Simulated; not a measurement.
# O6Si3, r2SCAN: a self-consistent calculation at fixed positions

Program: an electronic-structure code (development build), plane waves with its own PAW datasets. The cell matches entry 2106355 of the Crystallography Open Database, at 1.018 times its volume per atom.

## Input

Lengths are in Å, energies in eV and positions fractional. Keys for the starting density, mixing and convergence are left out.

```yaml
crystal:
  lattice:
    - [4.79421669, 0.0, 0.0]
    - [-2.39710834, 4.15191239, 0.0]
    - [0.0, 0.0, 5.32847253]
  atoms:
    - { symbol: O, position: [0.409, 0.295, 0.767] }
    - { symbol: O, position: [0.705, 0.114, 0.43367] }
    - { symbol: O, position: [0.886, 0.591, 0.10033] }
    - { symbol: O, position: [0.295, 0.409, 0.233] }
    - { symbol: O, position: [0.114, 0.705, 0.56633] }
    - { symbol: O, position: [0.591, 0.886, 0.89967] }
    - { symbol: Si, position: [0.456, 0.0, 0.6667] }
    - { symbol: Si, position: [0.0, 0.456, 0.33337] }
    - { symbol: Si, position: [0.544, 0.544, 3.0e-05] }
kpoints:
  mp_grid: { grid: [4, 4, 4], shift: [0.0, 0.0, 0.5] }
magnetization:
  spin_polarized: false
scf:
  occupations: { method: fermi_dirac }
  lower_state_search: "off"
hamiltonian:
  pseudopotentials: { kind: paw }
  xc: r2scan
basis:
  ecutwfc: 500
```

## Result

- Free energy: -5340.1684 eV per cell, -593.3520 eV per atom (its zero depends on the PAW datasets)
- Energy extrapolated to zero smearing: -5340.1684 eV per cell
- Valence electrons: 48
- k-points at the start of the run: 12
- Spin: not polarised

Electrons near each atom are the smooth valence density's integral over a sphere (radii in Å: O 0.95, Si 1.40). The spheres may overlap, only waves up to 11 Å⁻¹ are summed, and the values aren't ionic charges.

| Atom | Electrons |
|---|---|
| O 1 | 6.01 |
| O 2 | 6.01 |
| O 3 | 6.01 |
| O 4 | 6.01 |
| O 5 | 6.01 |
| O 6 | 6.01 |
| Si 7 | 7.23 |
| Si 8 | 7.23 |
| Si 9 | 7.23 |

Long-wave Fourier components of the smooth valence density, as its integral over the cell times exp(-iG·r), in electrons:

| h k l | d, Å | Re | Im |
|---|---|---|---|
| 1 -1 0 | 4.152 | -5.41 | 0.00 |
| 0 1 0 | 4.152 | -5.41 | 0.00 |
| 1 0 0 | 4.152 | -5.41 | 0.00 |
| 0 1 1 | 3.275 | -5.75 | 9.96 |
| 0 1 -1 | 3.275 | -2.35 | -4.06 |
| 1 0 1 | 3.275 | -2.35 | -4.06 |
| 1 0 -1 | 3.275 | -5.75 | 9.96 |
| 1 -1 1 | 3.275 | 11.5 | 0.00 |
| 1 -1 -1 | 3.275 | 4.69 | 0.00 |
| 1 1 0 | 2.397 | -6.82 | 12.8 |
| 1 -2 0 | 2.397 | -6.82 | 12.8 |
| 2 -1 0 | 2.397 | -6.82 | -12.8 |
| 0 1 2 | 2.242 | 9.00 | 15.6 |
| 0 1 -2 | 2.242 | 0.50 | -0.87 |

This state isn't known to be the ground state.
